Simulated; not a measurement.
# La2O3Co, HSE06: a self-consistent calculation at fixed positions

Program: an electronic-structure code (development build), plane waves with its own PAW datasets. The cell is a known structure type with other elements put in, at an estimated volume. It was generated, and needn't be a real material.

## Input

Lengths are in Å, energies in eV and positions fractional. Keys for the starting density, mixing and convergence are left out.

```yaml
crystal:
  lattice:
    - [2.470283, 2.530913, 0.0]
    - [2.470283, -2.530913, 0.0]
    - [1.563353, 0.0, -11.05387]
  atoms:
    - { symbol: La, position: [0.433, 0.433, 0.728] }
    - { symbol: La, position: [0.567, 0.567, 0.272] }
    - { symbol: O, position: [0.0, 0.0, 0.657] }
    - { symbol: O, position: [0.0, 0.0, 0.343] }
    - { symbol: Co, position: [0.0, 0.0, 0.5] }
    - { symbol: O, position: [0.5, 0.5, 0.5] }
kpoints:
  mp_grid: { grid: [4, 4, 1], shift: [0, 0, 0] }
magnetization:
  spin_polarized: false
scf:
  occupations: { method: fermi_dirac }
hamiltonian:
  pseudopotentials: { kind: paw }
  xc: hse06
basis:
  ecutwfc: 420
```

## Result

The hybrid ran on the mesh above. Its free energy and density were then corrected to a 5×5×2 mesh, by adding the change that a PBE run showed between the two meshes.

- Free energy: -19336.3265 eV per cell, -3222.7211 eV per atom (its zero depends on the PAW datasets)
- Valence electrons: 57
- k-points at the start of the run: 7
- Spin: not polarised

Electrons near each atom are the smooth valence density's integral over a sphere (radii in Å: La 1.40, O 0.95, Co 1.39). The spheres may overlap, only waves up to 11 Å⁻¹ are summed, and the values aren't ionic charges.

| Atom | Electrons |
|---|---|
| La 1 | 8.15 |
| La 2 | 8.15 |
| O 3 | 5.76 |
| O 4 | 5.76 |
| Co 5 | 17.27 |
| O 6 | 5.54 |

Long-wave Fourier components of the smooth valence density, as its integral over the cell times exp(-iG·r), in electrons:

| h k l | d, Å | Re | Im |
|---|---|---|---|
| 0 0 1 | 11.054 | -31.7 | 0.00 |
| 0 0 2 | 5.527 | 1.94 | 0.00 |
| 0 0 3 | 3.685 | -4.11 | 0.00 |
| 0 1 0 | 3.518 | 9.29 | 0.00 |
| 1 0 0 | 3.518 | 9.29 | 0.00 |
| 0 1 1 | 3.454 | -8.61 | 0.00 |
| 1 0 1 | 3.454 | -8.61 | 0.00 |
| 0 1 -1 | 3.259 | -16.0 | 0.00 |
| 1 0 -1 | 3.259 | -16.0 | 0.00 |
| 0 1 2 | 3.113 | 10.9 | 0.00 |
| 1 0 2 | 3.113 | 10.9 | 0.00 |
| 0 1 -2 | 2.841 | 11.6 | 0.00 |
| 1 0 -2 | 2.841 | 11.6 | 0.00 |
| 0 0 4 | 2.764 | 16.6 | 0.00 |

This state isn't known to be the ground state.
